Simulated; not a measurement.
# Nb3Mn3Ge3, a composed functional: a self-consistent calculation at fixed positions

Program: an electronic-structure code (development build), plane waves with its own PAW datasets. The cell matches entry 1008964 of the Crystallography Open Database, at 1.002 times its volume per atom.

## Input

Lengths are in Å, energies in eV and positions fractional. Keys for the starting density, mixing and convergence are left out.

```yaml
crystal:
  lattice:
    - [6.543682, 0.0, 0.0]
    - [-3.271841, 5.666999, 0.0]
    - [0.0, 0.0, 3.633044]
  atoms:
    - { symbol: Nb, position: [0.582, 0.0, 0.5] }
    - { symbol: Nb, position: [0.418, 0.418, 0.5] }
    - { symbol: Nb, position: [0.0, 0.582, 0.5] }
    - { symbol: Mn, position: [0.252, 0.0, 0.0] }
    - { symbol: Mn, position: [0.748, 0.748, 0.0] }
    - { symbol: Mn, position: [0.0, 0.252, 0.0] }
    - { symbol: Ge, position: [0.3333, 0.6667, 0.0] }
    - { symbol: Ge, position: [0.6667, 0.3333, 0.0] }
    - { symbol: Ge, position: [0.0, 0.0, 0.5] }
kpoints:
  mp_grid: { grid: [2, 2, 4], shift: [0, 0, 0] }
magnetization:
  spin_polarized: false
scf:
  occupations: { method: fermi_dirac }
hamiltonian:
  pseudopotentials: { kind: paw }
  xc:
    exchange: pbe
    correlation: pbe
    exx: { coeff: 0.269, omega: 0.119 }
basis:
  ecutwfc: 420
```

## Result

The hybrid ran on the mesh above. Its free energy and density were then corrected to a 3×3×5 mesh, by adding the change that a PBE run showed between the two meshes.

- Free energy: -38241.9692 eV per cell, -4249.1077 eV per atom (its zero depends on the PAW datasets)
- Valence electrons: 126
- k-points at the start of the run: 9
- Spin: not polarised

Electrons near each atom are the smooth valence density's integral over a sphere (radii in Å: Nb 1.40, Mn 1.40, Ge 1.40). The spheres may overlap, only waves up to 11 Å⁻¹ are summed, and the values aren't ionic charges.

| Atom | Electrons |
|---|---|
| Nb 1 | 11.25 |
| Nb 2 | 11.25 |
| Nb 3 | 11.25 |
| Mn 4 | 14.82 |
| Mn 5 | 14.82 |
| Mn 6 | 14.82 |
| Ge 7 | 13.60 |
| Ge 8 | 13.60 |
| Ge 9 | 13.57 |

Long-wave Fourier components of the smooth valence density, as its integral over the cell times exp(-iG·r), in electrons:

| h k l | d, Å | Re | Im |
|---|---|---|---|
| 1 0 0 | 5.667 | 5.24 | 0.00 |
| 0 1 0 | 5.667 | 5.24 | 0.00 |
| 1 -1 0 | 5.667 | 5.23 | 0.00 |
| 0 0 1 | 3.633 | 21.3 | 0.00 |
| 1 1 0 | 3.272 | 10.2 | -8.67 |
| 2 -1 0 | 3.272 | 10.2 | 8.67 |
| 1 -2 0 | 3.272 | 10.2 | -8.67 |
| 0 1 1 | 3.058 | -4.19 | 0.00 |
| 0 1 -1 | 3.058 | -4.19 | 0.00 |
| 1 0 1 | 3.058 | -4.19 | 0.00 |
| 1 0 -1 | 3.058 | -4.19 | 0.00 |
| 1 -1 1 | 3.058 | -4.20 | 0.00 |
| 1 -1 -1 | 3.058 | -4.20 | 0.00 |
| 2 0 0 | 2.833 | 2.64 | 0.00 |

This state isn't known to be the ground state.
